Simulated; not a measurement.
# Ir2Ti3O4Cl2, r2SCAN: a self-consistent calculation at fixed positions

Program: an electronic-structure code (development build), plane waves with its own PAW datasets. The cell is a known structure type with other elements put in, at an estimated volume. It was generated, and needn't be a real material.

## Input

Lengths are in Å, energies in eV and positions fractional. Keys for the starting density, mixing and convergence are left out.

```yaml
crystal:
  lattice:
    - [0.0, 5.02853993, 0.0]
    - [5.02853993, 0.0, 0.0]
    - [2.51427046, 2.51427046, -6.2927396]
  atoms:
    - { symbol: Ir, position: [0.36, 0.36, 0.28] }
    - { symbol: Ir, position: [0.64, 0.64, 0.72] }
    - { symbol: Ti, position: [0.5, 0.0, 0.0] }
    - { symbol: Ti, position: [0.0, 0.5, 0.0] }
    - { symbol: Ti, position: [0.0, 0.0, 0.0] }
    - { symbol: O, position: [0.25, 0.25, 0.0] }
    - { symbol: O, position: [0.25, 0.75, 0.0] }
    - { symbol: O, position: [0.75, 0.75, 0.0] }
    - { symbol: O, position: [0.75, 0.25, 0.0] }
    - { symbol: Cl, position: [0.75, 0.25, 0.5] }
    - { symbol: Cl, position: [0.25, 0.75, 0.5] }
kpoints:
  mp_grid: { grid: [4, 4, 3], shift: [0.0, 0.0, 0.0] }
magnetization:
  spin_polarized: false
scf:
  occupations: { method: tetrahedron }
  lower_state_search: "off"
hamiltonian:
  pseudopotentials: { kind: paw }
  xc: r2scan
basis:
  ecutwfc: 500
```

## Result

- Free energy: -35846.6165 eV per cell, -3258.7833 eV per atom (its zero depends on the PAW datasets)
- Valence electrons: 108
- k-points at the start of the run: 17
- Spin: not polarised

Electrons near each atom are the smooth valence density's integral over a sphere (radii in Å: Ir 1.40, Ti 1.40, O 0.95, Cl 1.28). The spheres may overlap, only waves up to 11 Å⁻¹ are summed, and the values aren't ionic charges.

| Atom | Electrons |
|---|---|
| Ir 1 | 15.60 |
| Ir 2 | 15.60 |
| Ti 3 | 13.25 |
| Ti 4 | 13.25 |
| Ti 5 | 13.41 |
| O 6 | 6.04 |
| O 7 | 6.05 |
| O 8 | 6.04 |
| O 9 | 6.05 |
| Cl 10 | 6.12 |
| Cl 11 | 6.12 |

Long-wave Fourier components of the smooth valence density, as its integral over the cell times exp(-iG·r), in electrons:

| h k l | d, Å | Re | Im |
|---|---|---|---|
| 0 0 1 | 6.293 | 36.0 | 0.00 |
| 0 1 1 | 4.670 | -7.79 | 0.00 |
| 1 0 1 | 4.670 | -7.79 | 0.00 |
| 0 1 0 | 4.670 | -7.80 | 0.00 |
| 1 0 0 | 4.670 | -7.80 | 0.00 |
| 1 1 1 | 3.556 | 6.35 | 0.00 |
| 1 -1 0 | 3.556 | 6.35 | 0.00 |
| 0 1 2 | 3.221 | 26.5 | 0.00 |
| 0 1 -1 | 3.221 | 26.5 | 0.00 |
| 1 0 2 | 3.221 | 26.5 | 0.00 |
| 1 0 -1 | 3.221 | 26.5 | 0.00 |
| 0 0 2 | 3.146 | 29.2 | 0.00 |
| 1 1 2 | 3.096 | -4.06 | 0.00 |
| 1 1 0 | 3.096 | -4.06 | 0.00 |

This state isn't known to be the ground state.
